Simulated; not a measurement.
# H4Mn8In4, r2SCAN: a self-consistent calculation at fixed positions

Program: an electronic-structure code (development build), plane waves with its own PAW datasets. The cell is a known structure type with other elements put in, then strained and with its atoms displaced. It was generated, and needn't be a real material.

## Input

Lengths are in Å, energies in eV and positions fractional. Keys for the starting density, mixing and convergence are left out.

```yaml
crystal:
  lattice:
    - [5.62527, 0.141886, -0.066994]
    - [0.123004, 4.967001, 0.13793]
    - [-0.083296, 0.197821, 7.024221]
  atoms:
    - { symbol: H, position: [0.525514, 0.217088, 0.990706] }
    - { symbol: H, position: [0.515104, 0.21447, 0.496767] }
    - { symbol: H, position: [0.025193, 0.813205, 0.246846] }
    - { symbol: H, position: [0.002487, 0.736777, 0.75491] }
    - { symbol: Mn, position: [0.658638, 0.011609, 0.011047], spin: 4.5 }
    - { symbol: Mn, position: [0.612063, 0.015591, 0.509929], spin: 4.5 }
    - { symbol: Mn, position: [0.139935, 0.001999, 0.272408], spin: 4.5 }
    - { symbol: Mn, position: [0.125493, 0.975187, 0.735196], spin: 4.5 }
    - { symbol: Mn, position: [0.37788, 0.481057, 0.023693], spin: 4.5 }
    - { symbol: Mn, position: [0.367163, 0.460496, 0.527213], spin: 4.5 }
    - { symbol: Mn, position: [0.86201, 0.541972, 0.240988], spin: 4.5 }
    - { symbol: Mn, position: [0.833488, 0.511861, 0.720888], spin: 4.5 }
    - { symbol: In, position: [0.97873, 0.258055, 0.010319] }
    - { symbol: In, position: [0.976329, 0.278622, 0.478451] }
    - { symbol: In, position: [0.501234, 0.732436, 0.253291] }
    - { symbol: In, position: [0.515398, 0.722384, 0.738535] }
kpoints:
  mp_grid: { grid: [3, 4, 3], shift: [0.5, 0.0, 0.0] }
magnetization:
  spin_polarized: true
scf:
  occupations: { method: fermi_dirac }
hamiltonian:
  pseudopotentials: { kind: paw }
  xc: r2scan
basis:
  ecutwfc: 500
```

## Result

- Free energy: -53715.6337 eV per cell, -3357.2271 eV per atom (its zero depends on the PAW datasets)
- Energy extrapolated to zero smearing: -53715.5155 eV per cell
- Valence electrons: 176
- k-points at the start of the run: 19
- Spin: collinear
- Total spin moment of the cell: about 23.9 μB

Electrons near each atom are the smooth valence density's integral over a sphere (radii in Å: H 0.66, Mn 1.40, In 1.40). The spheres may overlap, only waves up to 11 Å⁻¹ are summed, and the values aren't ionic charges. The spin moments are the program's own, from other spheres that don't overlap.

| Atom | Electrons | Spin moment, μB |
|---|---|---|
| H 1 | 1.07 | -0.02 |
| H 2 | 1.41 | -0.01 |
| H 3 | 1.13 | -0.01 |
| H 4 | 0.89 | -0.03 |
| Mn 5 | 15.14 | 1.75 |
| Mn 6 | 15.38 | 1.36 |
| Mn 7 | 15.35 | 1.49 |
| Mn 8 | 14.71 | 2.25 |
| Mn 9 | 14.74 | 2.54 |
| Mn 10 | 14.97 | 2.28 |
| Mn 11 | 15.18 | 2.46 |
| Mn 12 | 15.32 | 2.20 |
| In 13 | 12.33 | -0.04 |
| In 14 | 12.59 | -0.01 |
| In 15 | 12.50 | -0.03 |
| In 16 | 12.74 | 0.00 |

Long-wave Fourier components of the smooth valence density, as its integral over the cell times exp(-iG·r), in electrons:

| h k l | d, Å | Re | Im |
|---|---|---|---|
| 0 0 1 | 7.014 | -5.94 | -2.26 |
| 1 0 0 | 5.619 | -2.91 | 7.01 |
| 0 1 0 | 4.956 | -3.94 | -0.84 |
| 1 0 -1 | 4.442 | 2.68 | 6.76 |
| 1 0 1 | 4.331 | -1.49 | 0.34 |
| 0 1 1 | 4.161 | -1.50 | -0.72 |
| 0 1 -1 | 3.944 | 0.93 | 1.99 |
| 1 1 0 | 3.815 | 1.95 | -27.4 |
| 1 -1 0 | 3.626 | 5.13 | 21.2 |
| 0 0 2 | 3.507 | -0.23 | -14.1 |
| 1 1 1 | 3.389 | 2.66 | 8.49 |
| 1 1 -1 | 3.315 | 5.34 | 0.47 |
| 1 -1 -1 | 3.301 | -0.43 | 5.06 |
| 1 -1 1 | 3.147 | 4.22 | 6.61 |

This state isn't known to be the ground state.
